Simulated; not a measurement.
# Re, B3LYP: a self-consistent calculation at fixed positions

Program: an electronic-structure code (development build), plane waves with its own PAW datasets. The system is an isolated atom, molecule or cluster in a periodic box.

## Input

Lengths are in Å, energies in eV and positions fractional. Keys for the starting density, mixing and convergence are left out.

```yaml
crystal:
  lattice:
    - [8.398895, 0.0, 0.0]
    - [0.0, 8.628029, 0.0]
    - [0.0, 0.0, 8.372611]
  atoms:
    - { symbol: Re, position: [0.5, 0.5, 0.5], spin: 5.0 }
kpoints:
  mp_grid: { grid: [1, 1, 1], shift: [0, 0, 0] }
magnetization:
  spin_polarized: true
scf:
  occupations: { method: fermi_dirac, width: 0.0289 }
hamiltonian:
  pseudopotentials: { kind: paw }
  xc: b3lyp
basis:
  ecutwfc: 420
```

## Result

- Free energy: -10874.4719 eV per cell, -10874.4719 eV per atom (its zero depends on the PAW datasets)
- Valence electrons: 15
- k-points at the start of the run: 1
- Spin: collinear
- Total spin moment of the cell: about 5.0 μB

Electrons near each atom are the smooth valence density's integral over a sphere (radii in Å: Re 1.40). The spheres may overlap, only waves up to 11 Å⁻¹ are summed, and the values aren't ionic charges. The spin moments are the program's own, from other spheres that don't overlap.

| Atom | Electrons | Spin moment, μB |
|---|---|---|
| Re 1 | 12.92 | 5.01 |

Long-wave Fourier components of the smooth valence density, as its integral over the cell times exp(-iG·r), in electrons:

| h k l | d, Å | Re | Im |
|---|---|---|---|
| 0 1 0 | 8.628 | -13.7 | 0.00 |
| 1 0 0 | 8.399 | -13.6 | 0.00 |
| 0 0 1 | 8.373 | -13.6 | 0.00 |
| 1 1 0 | 6.018 | 12.6 | 0.00 |
| 1 -1 0 | 6.018 | 12.6 | 0.00 |
| 0 1 1 | 6.009 | 12.5 | 0.00 |
| 0 1 -1 | 6.009 | 12.5 | 0.00 |
| 1 0 1 | 5.930 | 12.5 | 0.00 |
| 1 0 -1 | 5.930 | 12.5 | 0.00 |
| 1 1 1 | 4.887 | -11.6 | 0.00 |
| 1 1 -1 | 4.887 | -11.6 | 0.00 |
| 1 -1 1 | 4.887 | -11.6 | 0.00 |
| 1 -1 -1 | 4.887 | -11.6 | 0.00 |
| 0 2 0 | 4.314 | 10.8 | 0.00 |

This state isn't known to be the ground state.
